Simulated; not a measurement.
# O8Sr4Pr2, a composed functional: a self-consistent calculation at fixed positions

Program: an electronic-structure code (development build), plane waves with its own PAW datasets. The cell is disordered. It was generated, and needn't be a real material.

## Input

Lengths are in Å, energies in eV and positions fractional. Keys for the starting density, mixing and convergence are left out.

```yaml
crystal:
  lattice:
    - [6.594794, -0.30197, -1.487816]
    - [0.462182, 6.35217, 0.195294]
    - [-1.356352, -0.350762, 6.270656]
  atoms:
    - { symbol: O, position: [0.349837, 0.617151, 0.026289] }
    - { symbol: O, position: [0.086276, 0.153463, 0.393119] }
    - { symbol: O, position: [0.487145, 0.143921, 0.316522] }
    - { symbol: O, position: [0.396252, 0.06434, 0.032099] }
    - { symbol: Sr, position: [0.006766, 0.177214, 0.8971] }
    - { symbol: Sr, position: [0.745953, 0.447149, 0.4346] }
    - { symbol: Sr, position: [0.800199, 0.880535, 0.202869] }
    - { symbol: Sr, position: [0.521268, 0.349486, 0.855431] }
    - { symbol: Pr, position: [0.571182, 0.879363, 0.63135] }
    - { symbol: Pr, position: [0.19529, 0.519461, 0.335547] }
    - { symbol: O, position: [0.18106, 0.946345, 0.695685] }
    - { symbol: O, position: [0.154629, 0.8104, 0.971405] }
    - { symbol: O, position: [0.287618, 0.953638, 0.225324] }
    - { symbol: O, position: [0.021814, 0.72569, 0.650939] }
kpoints:
  mp_grid: { grid: [3, 3, 3], shift: [0.5, 0.0, 0.5] }
magnetization:
  spin_polarized: false
scf:
  occupations: { method: fermi_dirac }
  lower_state_search: "off"
hamiltonian:
  pseudopotentials: { kind: paw }
  xc: { exchange: { b88: 0.6, pbe: 0.4 }, correlation: lyp }
basis:
  ecutwfc: 420
```

## Result

- Free energy: -32627.4900 eV per cell, -2330.5350 eV per atom (its zero depends on the PAW datasets)
- Energy extrapolated to zero smearing: -32626.9212 eV per cell
- Valence electrons: 114
- k-points at the start of the run: 14
- Spin: not polarised

Electrons near each atom are the smooth valence density's integral over a sphere (radii in Å: O 0.95, Sr 1.40, Pr 1.40). The spheres may overlap, only waves up to 11 Å⁻¹ are summed, and the values aren't ionic charges.

| Atom | Electrons |
|---|---|
| O 1 | 5.46 |
| O 2 | 5.47 |
| O 3 | 5.54 |
| O 4 | 5.50 |
| Sr 5 | 8.17 |
| Sr 6 | 8.18 |
| Sr 7 | 8.10 |
| Sr 8 | 8.17 |
| Pr 9 | 10.52 |
| Pr 10 | 10.46 |
| O 11 | 5.40 |
| O 12 | 5.42 |
| O 13 | 5.48 |
| O 14 | 5.46 |

Long-wave Fourier components of the smooth valence density, as its integral over the cell times exp(-iG·r), in electrons:

| h k l | d, Å | Re | Im |
|---|---|---|---|
| 0 1 0 | 6.367 | 14.0 | 4.27 |
| 1 0 0 | 6.148 | -2.24 | -16.3 |
| 0 0 1 | 5.834 | -0.31 | -6.32 |
| 1 0 -1 | 5.542 | 0.89 | -10.0 |
| 1 1 0 | 4.430 | 2.75 | -0.14 |
| 1 -1 0 | 4.416 | -4.40 | -8.38 |
| 0 1 -1 | 4.378 | 9.60 | -3.76 |
| 1 1 -1 | 4.257 | 7.38 | -5.62 |
| 0 1 1 | 4.228 | 1.83 | 1.33 |
| 1 -1 -1 | 4.108 | -1.74 | -2.96 |
| 1 0 1 | 3.555 | -7.71 | -8.19 |
| 2 0 -1 | 3.359 | -8.70 | -3.82 |
| 1 0 -2 | 3.204 | -4.52 | -5.56 |
| 0 2 0 | 3.183 | 6.75 | 3.23 |

This state isn't known to be the ground state.
